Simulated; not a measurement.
# Ba2Ti2O6, r2SCAN: a self-consistent calculation at fixed positions

Program: an electronic-structure code (development build), plane waves with its own PAW datasets. The cell matches entry 1542140 of the Crystallography Open Database, at 1.041 times its volume per atom.

## Input

Lengths are in Å, energies in eV and positions fractional. Keys for the starting density, mixing and convergence are left out.

```yaml
crystal:
  lattice:
    - [8.1005367, 0.0, 0.0]
    - [0.0, 4.05026835, 0.0]
    - [0.0, 0.0, 4.05026835]
  atoms:
    - { symbol: Ba, position: [0.0, 0.0, 0.0] }
    - { symbol: Ba, position: [0.5, 0.0, 0.0] }
    - { symbol: Ti, position: [0.25, 0.5, 0.5] }
    - { symbol: Ti, position: [0.75, 0.5, 0.5] }
    - { symbol: O, position: [0.0, 0.5, 0.5] }
    - { symbol: O, position: [0.5, 0.5, 0.5] }
    - { symbol: O, position: [0.25, 0.0, 0.5] }
    - { symbol: O, position: [0.75, 0.0, 0.5] }
    - { symbol: O, position: [0.25, 0.5, 0.0] }
    - { symbol: O, position: [0.75, 0.5, 0.0] }
kpoints:
  mp_grid: { grid: [3, 5, 5], shift: [0.0, 0.0, 0.0] }
magnetization:
  spin_polarized: false
scf:
  occupations: { method: gaussian, width: 0.0689 }
hamiltonian:
  pseudopotentials: { kind: paw }
  xc: r2scan
basis:
  ecutwfc: 500
```

## Result

- Free energy: -20367.4612 eV per cell, -2036.7461 eV per atom (its zero depends on the PAW datasets)
- Energy extrapolated to zero smearing: -20367.4612 eV per cell
- Valence electrons: 80
- k-points at the start of the run: 12
- Spin: not polarised

Electrons near each atom are the smooth valence density's integral over a sphere (radii in Å: Ba 1.40, Ti 1.40, O 0.95). The spheres may overlap, only waves up to 11 Å⁻¹ are summed, and the values aren't ionic charges.

| Atom | Electrons |
|---|---|
| Ba 1 | 7.41 |
| Ba 2 | 7.41 |
| Ti 3 | 11.43 |
| Ti 4 | 11.43 |
| O 5 | 5.72 |
| O 6 | 5.72 |
| O 7 | 5.72 |
| O 8 | 5.72 |
| O 9 | 5.72 |
| O 10 | 5.72 |

Long-wave Fourier components of the smooth valence density, as its integral over the cell times exp(-iG·r), in electrons:

| h k l | d, Å | Re | Im |
|---|---|---|---|
| 0 0 1 | 4.050 | -17.0 | 0.00 |
| 0 1 0 | 4.050 | -17.0 | 0.00 |
| 2 0 0 | 4.050 | -17.0 | 0.00 |
| 0 1 1 | 2.864 | 11.1 | 0.00 |
| 0 1 -1 | 2.864 | 11.1 | 0.00 |
| 2 0 1 | 2.864 | 11.1 | 0.00 |
| 2 0 -1 | 2.864 | 11.1 | 0.00 |
| 2 1 0 | 2.864 | 11.1 | 0.00 |
| 2 -1 0 | 2.864 | 11.1 | 0.00 |
| 2 1 1 | 2.338 | 14.5 | 0.00 |
| 2 1 -1 | 2.338 | 14.5 | 0.00 |
| 2 -1 1 | 2.338 | 14.5 | 0.00 |
| 2 -1 -1 | 2.338 | 14.5 | 0.00 |
| 0 0 2 | 2.025 | 30.2 | 0.00 |

This state isn't known to be the ground state.
